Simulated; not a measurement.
# BiRh, r2SCAN +U: a self-consistent calculation at fixed positions

Program: an electronic-structure code (development build), plane waves with its own PAW datasets. The cell is a known structure type with other elements put in, at an estimated volume. It was generated, and needn't be a real material.

## Input

Lengths are in Å, energies in eV and positions fractional. Keys for the starting density, mixing and convergence are left out.

```yaml
crystal:
  lattice:
    - [3.434785, 0.0, 0.0]
    - [0.0, 3.434785, 0.0]
    - [0.0, 0.0, 3.869858]
  atoms:
    - { symbol: Bi, position: [0.0, 0.0, 0.0] }
    - { symbol: Rh, position: [0.5, 0.5, 0.5] }
kpoints:
  mp_grid: { grid: [5, 5, 5], shift: [0.5, 0.5, 0.5] }
magnetization:
  spin_polarized: false
scf:
  occupations: { method: fermi_dirac }
  lower_state_search: "off"
hamiltonian:
  pseudopotentials: { kind: paw }
  xc: r2scan
  hubbard:
    projectors: all-electron-ortho-atomic
    sites: [{ species: Rh, l: d, u_eff: 3.55 }]
basis:
  ecutwfc: 500
```

## Result

- Free energy: -18823.6304 eV per cell, -9411.8152 eV per atom (its zero depends on the PAW datasets)
- Energy extrapolated to zero smearing: -18823.5883 eV per cell
- Valence electrons: 32
- k-points at the start of the run: 18
- Spin: not polarised

Electrons near each atom are the smooth valence density's integral over a sphere (radii in Å: Bi 1.40, Rh 1.40). The spheres may overlap, only waves up to 11 Å⁻¹ are summed, and the values aren't ionic charges.

| Atom | Electrons |
|---|---|
| Bi 1 | 12.70 |
| Rh 2 | 16.08 |

Eigenvalues of the Hubbard occupation matrices (for one spin):

- Rh 2 4d: 0.80 0.80 0.88 0.91 0.95

Long-wave Fourier components of the smooth valence density, as its integral over the cell times exp(-iG·r), in electrons:

| h k l | d, Å | Re | Im |
|---|---|---|---|
| 0 0 1 | 3.870 | -3.02 | 0.00 |
| 0 1 0 | 3.435 | -3.01 | 0.00 |
| 1 0 0 | 3.435 | -3.01 | 0.00 |
| 0 1 1 | 2.569 | 15.8 | 0.00 |
| 0 1 -1 | 2.569 | 15.8 | 0.00 |
| 1 0 1 | 2.569 | 15.8 | 0.00 |
| 1 0 -1 | 2.569 | 15.8 | 0.00 |
| 1 1 0 | 2.429 | 14.8 | 0.00 |
| 1 -1 0 | 2.429 | 14.8 | 0.00 |
| 1 1 1 | 2.057 | -2.38 | 0.00 |
| 1 1 -1 | 2.057 | -2.38 | 0.00 |
| 1 -1 1 | 2.057 | -2.38 | 0.00 |
| 1 -1 -1 | 2.057 | -2.38 | 0.00 |
| 0 0 2 | 1.935 | 10.5 | 0.00 |

This state isn't known to be the ground state.
